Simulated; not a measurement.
# Bi2P6, a composed functional: a self-consistent calculation at fixed positions

Program: an electronic-structure code (development build), plane waves with its own PAW datasets. The cell is a known structure type with other elements put in, then strained and with its atoms displaced. It was generated, and needn't be a real material.

## Input

Lengths are in Å, energies in eV and positions fractional. Keys for the starting density, mixing and convergence are left out.

```yaml
crystal:
  lattice:
    - [2.781359, 4.187277, -0.04594]
    - [2.769995, -4.179737, 0.07819]
    - [-0.0473, 0.120803, -8.201979]
  atoms:
    - { symbol: Bi, position: [0.223367, 0.782341, 0.756984] }
    - { symbol: Bi, position: [0.786228, 0.209209, 0.252744] }
    - { symbol: P, position: [0.595793, 0.704066, 0.746371] }
    - { symbol: P, position: [0.712052, 0.597574, 0.250201] }
    - { symbol: P, position: [0.031689, 0.440136, 0.931734] }
    - { symbol: P, position: [0.03834, 0.454891, 0.57166] }
    - { symbol: P, position: [0.444474, 0.038972, 0.069957] }
    - { symbol: P, position: [0.444955, 0.018045, 0.427126] }
kpoints:
  mp_grid: { grid: [4, 4, 3], shift: [0.5, 0.5, 0.0] }
magnetization:
  spin_polarized: false
scf:
  occupations: { method: fermi_dirac }
  lower_state_search: "off"
hamiltonian:
  pseudopotentials: { kind: paw }
  xc: { exchange: r2scan, correlation: pbe }
basis:
  ecutwfc: 500
```

## Result

- Free energy: -29351.6803 eV per cell, -3668.9600 eV per atom (its zero depends on the PAW datasets)
- Energy extrapolated to zero smearing: -29351.5879 eV per cell
- Valence electrons: 60
- k-points at the start of the run: 24
- Spin: not polarised

Electrons near each atom are the smooth valence density's integral over a sphere (radii in Å: Bi 1.40, P 1.39). The spheres may overlap, only waves up to 11 Å⁻¹ are summed, and the values aren't ionic charges.

| Atom | Electrons |
|---|---|
| Bi 1 | 13.80 |
| Bi 2 | 13.70 |
| P 3 | 4.76 |
| P 4 | 4.61 |
| P 5 | 4.52 |
| P 6 | 4.58 |
| P 7 | 4.51 |
| P 8 | 4.57 |

Long-wave Fourier components of the smooth valence density, as its integral over the cell times exp(-iG·r), in electrons:

| h k l | d, Å | Re | Im |
|---|---|---|---|
| 0 0 1 | 8.199 | 0.33 | -0.09 |
| 1 0 0 | 4.631 | 1.11 | 1.22 |
| 0 1 0 | 4.619 | 1.68 | 1.83 |
| 1 -1 0 | 4.182 | -24.3 | 1.11 |
| 0 0 2 | 4.099 | -19.0 | 1.09 |
| 0 1 -1 | 4.070 | 20.6 | 3.70 |
| 1 0 1 | 4.044 | 20.8 | 1.82 |
| 1 0 -1 | 4.021 | -20.5 | -2.91 |
| 0 1 1 | 3.980 | -20.2 | -3.65 |
| 1 -1 1 | 3.771 | 2.33 | -0.75 |
| 1 -1 -1 | 3.682 | -2.56 | -0.11 |
| 0 1 -2 | 3.106 | -1.22 | -4.50 |
| 1 0 2 | 3.080 | -0.69 | -3.87 |
| 1 0 -2 | 3.060 | -1.53 | -4.11 |

This state isn't known to be the ground state.
